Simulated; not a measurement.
# LiCs2F6Ga, PBE: a self-consistent calculation at fixed positions

Program: an electronic-structure code (development build), plane waves with its own PAW datasets. The cell is strained, with displaced atoms. It was generated, and needn't be a real material.

## Input

Lengths are in Å, energies in eV and positions fractional. Keys for the starting density, mixing and convergence are left out.

```yaml
crystal:
  lattice:
    - [3.147024, 5.380854, 0.087296]
    - [-3.313669, 5.477067, 0.042152]
    - [0.036743, 0.060828, 5.172899]
  atoms:
    - { symbol: Li, position: [0.990314, 0.005275, 0.490443] }
    - { symbol: Cs, position: [0.327709, 0.321408, 0.250777] }
    - { symbol: Cs, position: [0.676607, 0.676379, 0.754163] }
    - { symbol: F, position: [0.158028, 0.15596, 0.761408] }
    - { symbol: F, position: [0.719359, 0.140647, 0.781897] }
    - { symbol: F, position: [0.122961, 0.729126, 0.788555] }
    - { symbol: F, position: [0.305965, 0.870822, 0.217384] }
    - { symbol: F, position: [0.879805, 0.859249, 0.220209] }
    - { symbol: F, position: [0.841783, 0.275129, 0.265359] }
    - { symbol: Ga, position: [0.999745, 0.983384, 0.990821] }
kpoints:
  mp_grid: { grid: [4, 3, 4], shift: [0.0, 0.5, 0.5] }
magnetization:
  spin_polarized: false
scf:
  occupations: { method: fermi_dirac }
  lower_state_search: "off"
hamiltonian:
  pseudopotentials: { kind: paw }
  xc: pbe
basis:
  ecutwfc: 420
```

## Result

- Free energy: -20190.1344 eV per cell, -2019.0134 eV per atom (its zero depends on the PAW datasets)
- Energy extrapolated to zero smearing: -20190.1344 eV per cell
- Valence electrons: 76
- k-points at the start of the run: 24
- Spin: not polarised

Electrons near each atom are the smooth valence density's integral over a sphere (radii in Å: Li 1.40, Cs 1.40, F 0.96, Ga 1.40). The spheres may overlap, only waves up to 11 Å⁻¹ are summed, and the values aren't ionic charges.

| Atom | Electrons |
|---|---|
| Li 1 | 3.33 |
| Cs 2 | 6.69 |
| Cs 3 | 6.69 |
| F 4 | 6.67 |
| F 5 | 6.71 |
| F 6 | 6.76 |
| F 7 | 6.68 |
| F 8 | 6.78 |
| F 9 | 6.68 |
| Ga 10 | 13.25 |

Long-wave Fourier components of the smooth valence density, as its integral over the cell times exp(-iG·r), in electrons:

| h k l | d, Å | Re | Im |
|---|---|---|---|
| 0 1 0 | 5.625 | 22.8 | 0.26 |
| 1 0 0 | 5.477 | 21.0 | 0.42 |
| 1 1 0 | 5.426 | 19.0 | 1.70 |
| 0 0 1 | 5.171 | 14.0 | 0.38 |
| 0 1 -1 | 3.808 | 11.4 | 3.88 |
| 1 0 1 | 3.807 | 8.01 | 0.29 |
| 0 1 1 | 3.807 | 9.01 | 3.63 |
| 1 1 1 | 3.789 | 8.96 | 1.56 |
| 1 0 -1 | 3.715 | 9.52 | -2.42 |
| 1 1 -1 | 3.699 | 9.49 | 4.43 |
| 1 -1 0 | 3.229 | 9.34 | -2.46 |
| 1 2 0 | 3.198 | 9.04 | 1.63 |
| 2 1 0 | 3.116 | 8.06 | 8.28 |
| 0 2 0 | 2.813 | -7.54 | 2.31 |

This state isn't known to be the ground state.
